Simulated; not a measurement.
# SbPdMn, r2SCAN: a self-consistent calculation at fixed positions

Program: an electronic-structure code (development build), plane waves with its own PAW datasets. The cell is a known structure type with other elements put in, then strained and with its atoms displaced. It was generated, and needn't be a real material.

## Input

Lengths are in Å, energies in eV and positions fractional. Keys for the starting density, mixing and convergence are left out.

```yaml
crystal:
  lattice:
    - [0.103676, 2.960183, 3.136798]
    - [3.185588, 0.066698, 3.173776]
    - [3.20067, 3.012243, 0.051615]
  atoms:
    - { symbol: Sb, position: [0.961472, 0.932345, 0.074282] }
    - { symbol: Pd, position: [0.203116, 0.30269, 0.277808] }
    - { symbol: Mn, position: [0.581299, 0.432645, 0.444448] }
kpoints:
  mp_grid: { grid: [5, 5, 5], shift: [0.5, 0.0, 0.5] }
magnetization:
  spin_polarized: false
scf:
  occupations: { method: fermi_dirac }
  lower_state_search: "off"
hamiltonian:
  pseudopotentials: { kind: paw }
  xc: r2scan
basis:
  ecutwfc: 500
```

## Result

- Free energy: -17385.3365 eV per cell, -5795.1122 eV per atom (its zero depends on the PAW datasets)
- Energy extrapolated to zero smearing: -17385.2366 eV per cell
- Valence electrons: 48
- k-points at the start of the run: 63
- Spin: not polarised

Electrons near each atom are the smooth valence density's integral over a sphere (radii in Å: Sb 1.40, Pd 1.40, Mn 1.40). The spheres may overlap, only waves up to 11 Å⁻¹ are summed, and the values aren't ionic charges.

| Atom | Electrons |
|---|---|
| Sb 1 | 13.42 |
| Pd 2 | 17.88 |
| Mn 3 | 14.55 |

Long-wave Fourier components of the smooth valence density, as its integral over the cell times exp(-iG·r), in electrons:

| h k l | d, Å | Re | Im |
|---|---|---|---|
| 1 1 1 | 3.630 | 1.66 | 12.0 |
| 0 0 1 | 3.554 | -3.98 | -21.3 |
| 0 1 0 | 3.524 | -5.53 | -12.8 |
| 1 0 0 | 3.472 | 3.54 | -4.38 |
| 0 1 1 | 3.139 | 6.26 | 13.0 |
| 1 1 0 | 3.128 | 5.76 | 5.16 |
| 1 0 1 | 2.951 | 7.23 | -5.00 |
| 1 2 1 | 2.248 | 19.3 | 4.67 |
| 1 1 2 | 2.193 | 20.8 | -0.14 |
| 1 0 -1 | 2.185 | 17.7 | 1.77 |
| 2 1 1 | 2.151 | 21.8 | 1.39 |
| 0 1 -1 | 2.143 | 20.0 | 4.21 |
| 1 -1 0 | 2.109 | 17.2 | -2.80 |
| 1 2 2 | 1.918 | -2.83 | -10.4 |

This state isn't known to be the ground state.
